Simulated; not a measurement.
# PbSn4O9, r2SCAN: a self-consistent calculation at fixed positions

Program: an electronic-structure code (development build), plane waves with its own PAW datasets. The cell is a known structure type with other elements put in, then strained and with its atoms displaced. It was generated, and needn't be a real material.

## Input

Lengths are in Å, energies in eV and positions fractional. Keys for the starting density, mixing and convergence are left out.

```yaml
crystal:
  lattice:
    - [3.897657, 6.091612, 0.021709]
    - [3.890257, -6.086875, -0.014291]
    - [5.707386, -0.009741, -4.451885]
  atoms:
    - { symbol: Pb, position: [0.98974, 0.99788, 0.006189] }
    - { symbol: Sn, position: [0.305327, 0.692384, 0.998228] }
    - { symbol: O, position: [0.870587, 0.722742, 0.507556] }
    - { symbol: O, position: [0.279158, 0.134369, 0.48836] }
    - { symbol: Sn, position: [0.609647, 0.196419, 0.313979] }
    - { symbol: Sn, position: [0.807355, 0.387465, 0.689967] }
    - { symbol: O, position: [0.758756, 0.246917, 0.002628] }
    - { symbol: Sn, position: [0.991474, 0.014089, 0.495343] }
    - { symbol: O, position: [0.144788, 0.302764, 0.158765] }
    - { symbol: O, position: [0.692295, 0.844333, 0.855314] }
    - { symbol: O, position: [0.451657, 0.088199, 0.841603] }
    - { symbol: O, position: [0.910124, 0.549159, 0.159598] }
    - { symbol: O, position: [0.488827, 0.847546, 0.644822] }
    - { symbol: O, position: [0.146276, 0.519133, 0.354491] }
kpoints:
  mp_grid: { grid: [4, 4, 4], shift: [0.5, 0.5, 0.5] }
magnetization:
  spin_polarized: false
scf:
  occupations: { method: cold, width: 0.0897 }
  lower_state_search: "off"
hamiltonian:
  pseudopotentials: { kind: paw }
  xc: r2scan
total_charge: 1
basis:
  ecutwfc: 500
```

## Result

- Free energy: -41192.0236 eV per cell, -2942.2874 eV per atom (its zero depends on the PAW datasets)
- Energy extrapolated to zero smearing: -41192.0295 eV per cell
- Valence electrons: 123
- k-points at the start of the run: 32
- Spin: not polarised

Electrons near each atom are the smooth valence density's integral over a sphere (radii in Å: Pb 1.40, Sn 1.40, O 0.95). The spheres may overlap, only waves up to 11 Å⁻¹ are summed, and the values aren't ionic charges.

| Atom | Electrons |
|---|---|
| Pb 1 | 11.57 |
| Sn 2 | 13.93 |
| O 3 | 5.85 |
| O 4 | 5.85 |
| Sn 5 | 13.29 |
| Sn 6 | 13.24 |
| O 7 | 5.92 |
| Sn 8 | 14.01 |
| O 9 | 5.92 |
| O 10 | 5.81 |
| O 11 | 5.78 |
| O 12 | 5.81 |
| O 13 | 5.87 |
| O 14 | 5.87 |

Long-wave Fourier components of the smooth valence density, as its integral over the cell times exp(-iG·r), in electrons:

| h k l | d, Å | Re | Im |
|---|---|---|---|
| 0 1 1 | 6.108 | -14.5 | 15.1 |
| 1 0 1 | 6.101 | -14.1 | -15.1 |
| 1 -1 0 | 6.089 | -13.3 | -1.20 |
| 1 0 0 | 4.470 | 14.1 | 9.04 |
| 0 0 1 | 4.457 | 2.30 | -1.03 |
| 0 1 0 | 4.454 | 13.3 | -8.39 |
| 1 1 1 | 3.608 | 30.1 | 0.02 |
| 1 -1 -1 | 3.607 | -8.29 | 13.8 |
| 1 -1 1 | 3.587 | -8.95 | 12.3 |
| 1 1 2 | 3.527 | 2.63 | 0.59 |
| 1 -2 -1 | 3.521 | 3.92 | -5.45 |
| 2 -1 1 | 3.516 | 5.21 | -5.15 |
| 2 0 1 | 3.109 | -23.7 | -0.63 |
| 2 -1 0 | 3.107 | 37.4 | -7.68 |

This state isn't known to be the ground state.
